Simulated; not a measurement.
# NH3, a composed functional: a self-consistent calculation at fixed positions

Program: an electronic-structure code (development build), plane waves with its own PAW datasets. The system is an isolated atom, molecule or cluster in a periodic box.

## Input

Lengths are in Å, energies in eV and positions fractional. Keys for the starting density, mixing and convergence are left out.

```yaml
crystal:
  lattice:
    - [10.050577, 0.0, 0.0]
    - [0.0, 9.894526, 0.0]
    - [0.0, 0.0, 9.709116]
  atoms:
    - { symbol: "N", position: [0.479406339, 0.478934007, 0.529055221] }
    - { symbol: H, position: [0.57157537, 0.505323176, 0.556508077] }
    - { symbol: H, position: [0.42842463, 0.564818504, 0.505736801] }
    - { symbol: H, position: [0.483901708, 0.435181496, 0.443491923] }
kpoints:
  mp_grid: { grid: [1, 1, 1], shift: [0.0, 0.0, 0.0] }
magnetization:
  spin_polarized: false
scf:
  occupations: { method: fermi_dirac, width: 0.0109 }
  lower_state_search: "off"
hamiltonian:
  pseudopotentials: { kind: paw }
  xc:
    exchange: { pbe: { weight: 1.0, kappa: 1.066, mu: 0.2137 } }
    correlation: pbesol
basis:
  ecutwfc: 420
```

## Result

- Free energy: -434.3727 eV per cell, -108.5932 eV per atom (its zero depends on the PAW datasets)
- Energy extrapolated to zero smearing: -434.3727 eV per cell
- Valence electrons: 8
- k-points at the start of the run: 1
- Spin: not polarised

Electrons near each atom are the smooth valence density's integral over a sphere (radii in Å: N 1.02, H 0.66). The spheres may overlap, only waves up to 11 Å⁻¹ are summed, and the values aren't ionic charges.

| Atom | Electrons |
|---|---|
| N 1 | 5.54 |
| H 2 | 1.00 |
| H 3 | 0.97 |
| H 4 | 1.13 |

Long-wave Fourier components of the smooth valence density, as its integral over the cell times exp(-iG·r), in electrons:

| h k l | d, Å | Re | Im |
|---|---|---|---|
| 1 0 0 | 10.051 | -7.48 | -0.79 |
| 0 1 0 | 9.895 | -7.49 | -0.70 |
| 0 0 1 | 9.709 | -7.45 | 1.03 |
| 1 1 0 | 7.051 | 6.98 | 1.41 |
| 1 -1 0 | 7.051 | 7.05 | 0.03 |
| 1 0 1 | 6.983 | 7.02 | -0.20 |
| 1 0 -1 | 6.983 | 6.93 | 1.70 |
| 0 1 1 | 6.930 | 7.04 | -0.35 |
| 0 1 -1 | 6.930 | 6.93 | 1.63 |
| 1 1 1 | 5.705 | -6.61 | -0.42 |
| 1 1 -1 | 5.705 | -6.43 | -2.21 |
| 1 -1 1 | 5.705 | -6.56 | 0.87 |
| 1 -1 -1 | 5.705 | -6.58 | -0.98 |
| 2 0 0 | 5.025 | 6.14 | 1.38 |

This state isn't known to be the ground state.
